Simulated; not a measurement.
# Ge2Se6, PBEsol: a self-consistent calculation at fixed positions

Program: an electronic-structure code (development build), plane waves with its own PAW datasets. The cell is a known structure type with other elements put in, then strained and with its atoms displaced. It was generated, and needn't be a real material.

## Input

Lengths are in Å, energies in eV and positions fractional. Keys for the starting density, mixing and convergence are left out.

```yaml
crystal:
  lattice:
    - [6.032035, 0.194171, -0.086698]
    - [0.194171, 6.007426, 0.114335]
    - [-0.086698, 0.114335, 6.213454]
  atoms:
    - { symbol: Ge, position: [0.961083, 4.8e-05, 0.020526] }
    - { symbol: Ge, position: [0.480741, 0.473506, 0.498373] }
    - { symbol: Se, position: [0.253292, 0.979752, 0.538503] }
    - { symbol: Se, position: [0.471707, 0.753828, 0.000883] }
    - { symbol: Se, position: [0.70142, 0.013938, 0.524156] }
    - { symbol: Se, position: [0.525063, 0.223874, 0.983723] }
    - { symbol: Se, position: [0.010952, 0.512747, 0.730313] }
    - { symbol: Se, position: [0.008989, 0.552351, 0.279787] }
kpoints:
  mp_grid: { grid: [3, 3, 3], shift: [0.0, 0.5, 0.0] }
magnetization:
  spin_polarized: false
scf:
  occupations: { method: fermi_dirac, width: 0.1224 }
  lower_state_search: "off"
hamiltonian:
  pseudopotentials: { kind: paw }
  xc: pbesol
basis:
  ecutwfc: 420
```

## Result

- Free energy: -41047.2965 eV per cell, -5130.9121 eV per atom (its zero depends on the PAW datasets)
- Energy extrapolated to zero smearing: -41047.0735 eV per cell
- Valence electrons: 124
- k-points at the start of the run: 14
- Spin: not polarised

Electrons near each atom are the smooth valence density's integral over a sphere (radii in Å: Ge 1.40, Se 1.40). The spheres may overlap, only waves up to 11 Å⁻¹ are summed, and the values aren't ionic charges.

| Atom | Electrons |
|---|---|
| Ge 1 | 12.19 |
| Ge 2 | 12.19 |
| Se 3 | 14.59 |
| Se 4 | 14.57 |
| Se 5 | 14.61 |
| Se 6 | 14.62 |
| Se 7 | 14.57 |
| Se 8 | 14.60 |

Long-wave Fourier components of the smooth valence density, as its integral over the cell times exp(-iG·r), in electrons:

| h k l | d, Å | Re | Im |
|---|---|---|---|
| 0 0 1 | 6.208 | -4.00 | 5.42 |
| 1 0 0 | 6.021 | -4.58 | -1.24 |
| 0 1 0 | 5.995 | 3.46 | 4.47 |
| 0 1 1 | 4.399 | 7.53 | 3.87 |
| 1 1 0 | 4.394 | -2.77 | 12.7 |
| 1 0 -1 | 4.389 | -5.10 | 7.48 |
| 1 0 1 | 4.258 | -2.03 | 1.35 |
| 0 1 -1 | 4.231 | -0.99 | -2.39 |
| 1 -1 0 | 4.116 | -16.8 | -1.84 |
| 1 1 1 | 3.597 | 9.49 | -3.79 |
| 1 1 -1 | 3.576 | 3.84 | 0.92 |
| 1 -1 -1 | 3.508 | 3.66 | 7.85 |
| 1 -1 1 | 3.358 | 2.93 | 1.09 |
| 0 0 2 | 3.104 | 39.9 | -7.21 |

This state isn't known to be the ground state.
